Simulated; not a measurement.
# Zr2Sn2Cu4Se8Be, PBEsol: a self-consistent calculation at fixed positions

Program: an electronic-structure code (development build), plane waves with its own PAW datasets. The cell is a crystal's, with a point defect. It was generated, and needn't be a real material.

## Input

Lengths are in Å, energies in eV and positions fractional. Keys for the starting density, mixing and convergence are left out.

```yaml
crystal:
  lattice:
    - [-11.040604, -0.002364, -0.079942]
    - [0.023077, -5.601521, 3.328011]
    - [0.025465, 5.607451, 3.337878]
  atoms:
    - { symbol: Zr, position: [0.997776, 0.642234, 0.636041] }
    - { symbol: Zr, position: [0.498189, 0.645319, 0.649073] }
    - { symbol: Sn, position: [0.751217, 0.379052, 0.077624] }
    - { symbol: Sn, position: [0.246946, 0.073472, 0.375948] }
    - { symbol: Cu, position: [0.864911, 0.00849, 0.446251], spin: 1.0 }
    - { symbol: Cu, position: [0.130097, 0.438071, 0.998541], spin: -1.0 }
    - { symbol: Cu, position: [0.619968, 0.007444, 0.446621], spin: 1.0 }
    - { symbol: Cu, position: [0.375325, 0.453936, 0.009681], spin: -1.0 }
    - { symbol: Se, position: [0.925245, 0.612736, 0.117611] }
    - { symbol: Se, position: [0.071533, 0.130734, 0.640459] }
    - { symbol: Se, position: [0.569512, 0.637352, 0.135582] }
    - { symbol: Se, position: [0.432509, 0.141611, 0.63835] }
    - { symbol: Se, position: [0.740552, 0.318485, 0.445172] }
    - { symbol: Se, position: [0.254099, 0.44883, 0.338846] }
    - { symbol: Se, position: [0.751823, 0.954318, 0.744672] }
    - { symbol: Se, position: [0.254051, 0.744346, 0.98044] }
    - { symbol: Be, position: [0.956041, 0.164113, 0.176079] }
kpoints:
  mp_grid: { grid: [2, 3, 3], shift: [0.5, 0.5, 0.0] }
magnetization:
  spin_polarized: true
scf:
  occupations: { method: fermi_dirac, width: 0.0235 }
hamiltonian:
  pseudopotentials: { kind: paw }
  xc: pbesol
total_charge: -1
basis:
  ecutwfc: 420
```

## Result

- Free energy: -89985.2057 eV per cell, -5293.2474 eV per atom (its zero depends on the PAW datasets)
- Energy extrapolated to zero smearing: -89985.1951 eV per cell
- Valence electrons: 259
- k-points at the start of the run: 9
- Spin: collinear

Electrons near each atom are the smooth valence density's integral over a sphere (radii in Å: Zr 1.40, Sn 1.40, Cu 1.40, Se 1.40, Be 1.31). The spheres may overlap, only waves up to 11 Å⁻¹ are summed, and the values aren't ionic charges. The spin moments are the program's own, from other spheres that don't overlap.

| Atom | Electrons | Spin moment, μB |
|---|---|---|
| Zr 1 | 9.68 | -0.81 |
| Zr 2 | 9.71 | -1.25 |
| Sn 3 | 12.48 | -0.01 |
| Sn 4 | 12.45 | -0.02 |
| Cu 5 | 18.57 | -0.01 |
| Cu 6 | 18.63 | -0.01 |
| Cu 7 | 18.70 | -0.01 |
| Cu 8 | 18.68 | -0.01 |
| Se 9 | 15.16 | 0.01 |
| Se 10 | 15.12 | 0.00 |
| Se 11 | 15.14 | 0.00 |
| Se 12 | 15.12 | 0.01 |
| Se 13 | 15.09 | 0.01 |
| Se 14 | 15.05 | 0.01 |
| Se 15 | 15.04 | 0.01 |
| Se 16 | 15.13 | 0.00 |
| Be 17 | 1.27 | 0.00 |

Long-wave Fourier components of the smooth valence density, as its integral over the cell times exp(-iG·r), in electrons:

| h k l | d, Å | Re | Im |
|---|---|---|---|
| 1 0 0 | 11.040 | -1.54 | 0.97 |
| 0 0 1 | 5.733 | -12.8 | -11.9 |
| 0 1 0 | 5.724 | -14.6 | -13.5 |
| 0 1 -1 | 5.604 | -83.0 | 1.27 |
| 2 0 0 | 5.520 | -26.1 | 1.04 |
| 1 0 -1 | 5.115 | -1.31 | -35.0 |
| 1 -1 0 | 5.108 | 3.72 | 37.2 |
| 1 0 1 | 5.062 | 5.92 | -32.4 |
| 1 1 0 | 5.057 | -2.86 | 32.0 |
| 1 1 -1 | 4.998 | 13.5 | -1.80 |
| 1 -1 1 | 4.997 | -8.91 | 4.70 |
| 2 0 -1 | 4.002 | -4.80 | -21.7 |
| 2 -1 0 | 3.998 | -3.26 | -24.0 |
| 2 0 1 | 3.951 | -3.35 | 28.5 |

This state isn't known to be the ground state.
